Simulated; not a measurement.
# BrCLa2, PBE: a self-consistent calculation at fixed positions

Program: an electronic-structure code (development build), plane waves with its own PAW datasets. The cell is a known structure type with other elements put in, then strained and with its atoms displaced. It was generated, and needn't be a real material.

## Input

Lengths are in Å, energies in eV and positions fractional. Keys for the starting density, mixing and convergence are left out.

```yaml
crystal:
  lattice:
    - [1.958897, 3.392283, -0.000978]
    - [-1.956392, 3.390837, -0.000461]
    - [-0.001799, -2.262589, 7.291776]
  atoms:
    - { symbol: Br, position: [0.027506, 0.9993, 0.002504] }
    - { symbol: C, position: [0.486263, 0.490656, 0.510962] }
    - { symbol: La, position: [0.228168, 0.251997, 0.703696] }
    - { symbol: La, position: [0.777527, 0.750406, 0.296998] }
kpoints:
  mp_grid: { grid: [5, 5, 3], shift: [0.0, 0.0, 0.5] }
magnetization:
  spin_polarized: false
scf:
  occupations: { method: fermi_dirac, width: 0.0194 }
  lower_state_search: "off"
hamiltonian:
  pseudopotentials: { kind: paw }
  xc: pbe
basis:
  ecutwfc: 420
```

## Result

- Free energy: -15537.6097 eV per cell, -3884.4024 eV per atom (its zero depends on the PAW datasets)
- Energy extrapolated to zero smearing: -15537.6082 eV per cell
- Valence electrons: 33
- k-points at the start of the run: 38
- Spin: not polarised

Electrons near each atom are the smooth valence density's integral over a sphere (radii in Å: Br 1.40, C 1.06, La 1.40). The spheres may overlap, only waves up to 11 Å⁻¹ are summed, and the values aren't ionic charges.

| Atom | Electrons |
|---|---|
| Br 1 | 6.21 |
| C 2 | 3.54 |
| La 3 | 8.30 |
| La 4 | 8.27 |

Long-wave Fourier components of the smooth valence density, as its integral over the cell times exp(-iG·r), in electrons:

| h k l | d, Å | Re | Im |
|---|---|---|---|
| 0 0 1 | 7.291 | -3.13 | 0.18 |
| 0 0 2 | 3.646 | -2.11 | -0.50 |
| 1 0 0 | 3.352 | 2.07 | -0.88 |
| 1 1 -1 | 3.352 | 2.02 | -1.16 |
| 0 1 0 | 3.350 | 0.59 | -0.16 |
| 1 0 -1 | 3.240 | -3.17 | 0.05 |
| 1 1 0 | 3.239 | -3.15 | 0.06 |
| 0 1 -1 | 3.238 | -2.80 | 0.46 |
| 1 1 -2 | 2.883 | 11.7 | 0.17 |
| 1 0 1 | 2.882 | 11.7 | -0.58 |
| 0 1 1 | 2.881 | 12.2 | -0.12 |
| 1 0 -2 | 2.681 | 2.89 | -0.82 |
| 1 1 1 | 2.680 | 2.89 | -0.66 |
| 0 1 -2 | 2.680 | 3.82 | -0.33 |

This state isn't known to be the ground state.
